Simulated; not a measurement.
# TbSe, LDA: a self-consistent calculation at fixed positions

Program: an electronic-structure code (development build), plane waves with its own PAW datasets. The cell is a known structure type with other elements put in, then strained and with its atoms displaced. It was generated, and needn't be a real material.

## Input

Lengths are in Å, energies in eV and positions fractional. Keys for the starting density, mixing and convergence are left out.

```yaml
crystal:
  lattice:
    - [-0.035165, 2.878667, 2.949891]
    - [3.095481, -0.089507, 3.004233]
    - [3.074956, 2.912484, -0.068982]
  atoms:
    - { symbol: Tb, position: [0.939979, 0.015944, 0.051146] }
    - { symbol: Se, position: [0.512258, 0.49584, 0.506969] }
kpoints:
  mp_grid: { grid: [5, 5, 5], shift: [0.0, 0.0, 0.0] }
magnetization:
  spin_polarized: false
scf:
  occupations: { method: fermi_dirac }
  lower_state_search: "off"
hamiltonian:
  pseudopotentials: { kind: paw }
  xc: lda
basis:
  ecutwfc: 420
```

## Result

- Free energy: -15116.2121 eV per cell, -7558.1061 eV per atom (its zero depends on the PAW datasets)
- Energy extrapolated to zero smearing: -15115.7869 eV per cell
- Valence electrons: 35
- k-points at the start of the run: 63
- Spin: not polarised

Electrons near each atom are the smooth valence density's integral over a sphere (radii in Å: Tb 1.40, Se 1.40). The spheres may overlap, only waves up to 11 Å⁻¹ are summed, and the values aren't ionic charges.

| Atom | Electrons |
|---|---|
| Tb 1 | 16.86 |
| Se 2 | 15.12 |

Long-wave Fourier components of the smooth valence density, as its integral over the cell times exp(-iG·r), in electrons:

| h k l | d, Å | Re | Im |
|---|---|---|---|
| 0 1 0 | 3.548 | 0.94 | -1.63 |
| 0 0 1 | 3.515 | 0.34 | -3.60 |
| 1 0 0 | 3.459 | 0.11 | 5.69 |
| 1 1 1 | 3.406 | 1.00 | 0.55 |
| 0 1 1 | 3.102 | 22.1 | -5.10 |
| 1 1 0 | 3.010 | 22.2 | 2.64 |
| 1 0 1 | 2.938 | 22.2 | -0.66 |
| 1 0 -1 | 2.166 | 15.0 | 5.26 |
| 1 2 1 | 2.154 | 16.8 | -1.81 |
| 1 -1 0 | 2.153 | 15.9 | 3.07 |
| 0 1 -1 | 2.147 | 16.6 | 2.45 |
| 1 1 2 | 2.114 | 15.9 | -4.12 |
| 2 1 1 | 2.060 | 15.5 | 1.27 |
| 0 2 1 | 1.871 | -1.05 | -3.59 |

This state isn't known to be the ground state.
